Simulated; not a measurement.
# H6Cr3, r2SCAN: a self-consistent calculation at fixed positions

Program: an electronic-structure code (development build), plane waves with its own PAW datasets. The cell is a slab in vacuum. It was generated, and needn't be a real material.

## Input

Lengths are in Å, energies in eV and positions fractional. Keys for the starting density, mixing and convergence are left out.

```yaml
crystal:
  lattice:
    - [2.687666, 0.0, 0.0]
    - [-1.310827, -2.407538, 0.0]
    - [0.0, 0.0, 20.045335]
  atoms:
    - { symbol: H, position: [0.751673, 0.309151, 0.000526] }
    - { symbol: H, position: [0.405379, 0.614014, 0.127333] }
    - { symbol: H, position: [0.945206, 0.885871, 0.232023] }
    - { symbol: H, position: [0.012893, 0.942969, 0.072015] }
    - { symbol: H, position: [0.68635, 0.311337, 0.181119] }
    - { symbol: H, position: [0.261395, 0.532935, 0.286378] }
    - { symbol: Cr, position: [0.673005, 0.248103, 0.093928] }
    - { symbol: Cr, position: [0.320776, 0.538817, 0.193644] }
    - { symbol: Cr, position: [0.95603, 0.862979, 0.316172] }
kpoints:
  mp_grid: { grid: [7, 7, 1], shift: [0.0, 0.5, 0.0] }
magnetization:
  spin_polarized: false
scf:
  occupations: { method: fermi_dirac, width: 0.0636 }
  lower_state_search: "off"
hamiltonian:
  pseudopotentials: { kind: paw }
  xc: r2scan
basis:
  ecutwfc: 500
```

## Result

- Free energy: -10237.4270 eV per cell, -1137.4919 eV per atom (its zero depends on the PAW datasets)
- Energy extrapolated to zero smearing: -10237.3948 eV per cell
- Valence electrons: 48
- k-points at the start of the run: 25
- Spin: not polarised

Electrons near each atom are the smooth valence density's integral over a sphere (radii in Å: H 0.66, Cr 1.40). The spheres may overlap, only waves up to 11 Å⁻¹ are summed, and the values aren't ionic charges.

| Atom | Electrons |
|---|---|
| H 1 | 0.54 |
| H 2 | 1.02 |
| H 3 | 0.82 |
| H 4 | 0.83 |
| H 5 | 0.98 |
| H 6 | 0.83 |
| Cr 7 | 14.49 |
| Cr 8 | 15.07 |
| Cr 9 | 13.71 |

Long-wave Fourier components of the smooth valence density, as the integral over the cell of the density times exp(-iG·r), in electrons:

| h k l | d, Å | Re | Im |
|---|---|---|---|
| 0 0 1 | 20.045 | 13.6 | -37.3 |
| 0 0 2 | 10.023 | -15.0 | -13.4 |
| 0 0 3 | 6.682 | -1.74 | -1.93 |
| 0 0 4 | 5.011 | -6.73 | -8.69 |
| 0 0 5 | 4.009 | -9.45 | 4.90 |
| 0 0 6 | 3.341 | 4.26 | 1.76 |
| 0 0 7 | 2.864 | -7.70 | -8.46 |
| 0 0 8 | 2.506 | -15.6 | 11.9 |
| 0 1 0 | 2.408 | -3.03 | -0.09 |
| 0 1 1 | 2.390 | -1.45 | -5.52 |
| 0 1 -1 | 2.390 | -7.64 | -11.4 |
| 1 0 0 | 2.361 | 0.68 | 2.19 |
| 1 0 1 | 2.344 | -7.89 | 1.26 |
| 1 0 -1 | 2.344 | -5.94 | 4.70 |

This state isn't known to be the ground state. Spin polarisation was switched off, and a magnetic state may lie much lower.
